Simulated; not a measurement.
# Cs2Cu4Br6, a composed functional: a self-consistent calculation at fixed positions

Program: an electronic-structure code (development build), plane waves with its own PAW datasets. The cell is strained, with displaced atoms. It was generated, and needn't be a real material.

## Input

Lengths are in Å, energies in eV and positions fractional. Keys for the starting density, mixing and convergence are left out.

```yaml
crystal:
  lattice:
    - [4.958868, 6.15569, 0.007983]
    - [4.987599, -6.178658, 0.037577]
    - [-0.02683, 0.013932, -5.826269]
  atoms:
    - { symbol: Cs, position: [0.677843, 0.313821, 0.757994] }
    - { symbol: Cs, position: [0.316418, 0.683154, 0.258627] }
    - { symbol: Cu, position: [0.848323, 0.845131, 0.999992] }
    - { symbol: Cu, position: [0.165222, 0.162676, 0.484158] }
    - { symbol: Cu, position: [0.165913, 0.1556, 0.985723] }
    - { symbol: Cu, position: [0.83167, 0.84817, 0.491725] }
    - { symbol: Br, position: [0.107221, 0.874223, 0.75356] }
    - { symbol: Br, position: [0.871696, 0.109079, 0.248391] }
    - { symbol: Br, position: [0.595962, 0.827769, 0.752161] }
    - { symbol: Br, position: [0.42839, 0.167333, 0.224344] }
    - { symbol: Br, position: [0.831888, 0.590323, 0.249413] }
    - { symbol: Br, position: [0.160896, 0.393305, 0.740084] }
kpoints:
  mp_grid: { grid: [3, 3, 3], shift: [0.5, 0.5, 0.5] }
magnetization:
  spin_polarized: false
scf:
  occupations: { method: fermi_dirac }
  lower_state_search: "off"
hamiltonian:
  pseudopotentials: { kind: paw }
  xc: { exchange: r2scan, correlation: pbe }
total_charge: -2
basis:
  ecutwfc: 500
```

## Result

- Free energy: -54642.7290 eV per cell, -4553.5608 eV per atom (its zero depends on the PAW datasets)
- Energy extrapolated to zero smearing: -54642.6676 eV per cell
- Valence electrons: 138
- k-points at the start of the run: 14
- Spin: not polarised

Electrons near each atom are the smooth valence density's integral over a sphere (radii in Å: Cs 1.40, Cu 1.40, Br 1.40). The spheres may overlap, only waves up to 11 Å⁻¹ are summed, and the values aren't ionic charges.

| Atom | Electrons |
|---|---|
| Cs 1 | 6.74 |
| Cs 2 | 6.74 |
| Cu 3 | 18.54 |
| Cu 4 | 18.46 |
| Cu 5 | 18.48 |
| Cu 6 | 18.53 |
| Br 7 | 6.27 |
| Br 8 | 6.27 |
| Br 9 | 6.27 |
| Br 10 | 6.25 |
| Br 11 | 6.26 |
| Br 12 | 6.28 |

Long-wave Fourier components of the smooth valence density, as its integral over the cell times exp(-iG·r), in electrons:

| h k l | d, Å | Re | Im |
|---|---|---|---|
| 0 1 0 | 7.760 | 39.6 | -0.82 |
| 1 0 0 | 7.725 | 36.4 | 0.69 |
| 1 -1 0 | 6.167 | 64.0 | -0.13 |
| 0 0 1 | 5.826 | 0.84 | -1.12 |
| 1 1 0 | 4.973 | -25.3 | 2.36 |
| 0 1 -1 | 4.682 | 0.24 | 0.34 |
| 1 0 -1 | 4.661 | -0.37 | -0.75 |
| 1 0 1 | 4.642 | 1.64 | -0.26 |
| 0 1 1 | 4.636 | 2.02 | -0.94 |
| 1 -1 1 | 4.245 | -1.57 | -4.01 |
| 1 -1 -1 | 4.225 | 1.58 | -4.45 |
| 0 2 0 | 3.880 | -31.6 | 0.97 |
| 2 0 0 | 3.862 | -34.1 | -0.15 |
| 1 -2 0 | 3.806 | 42.9 | 0.58 |

This state isn't known to be the ground state.
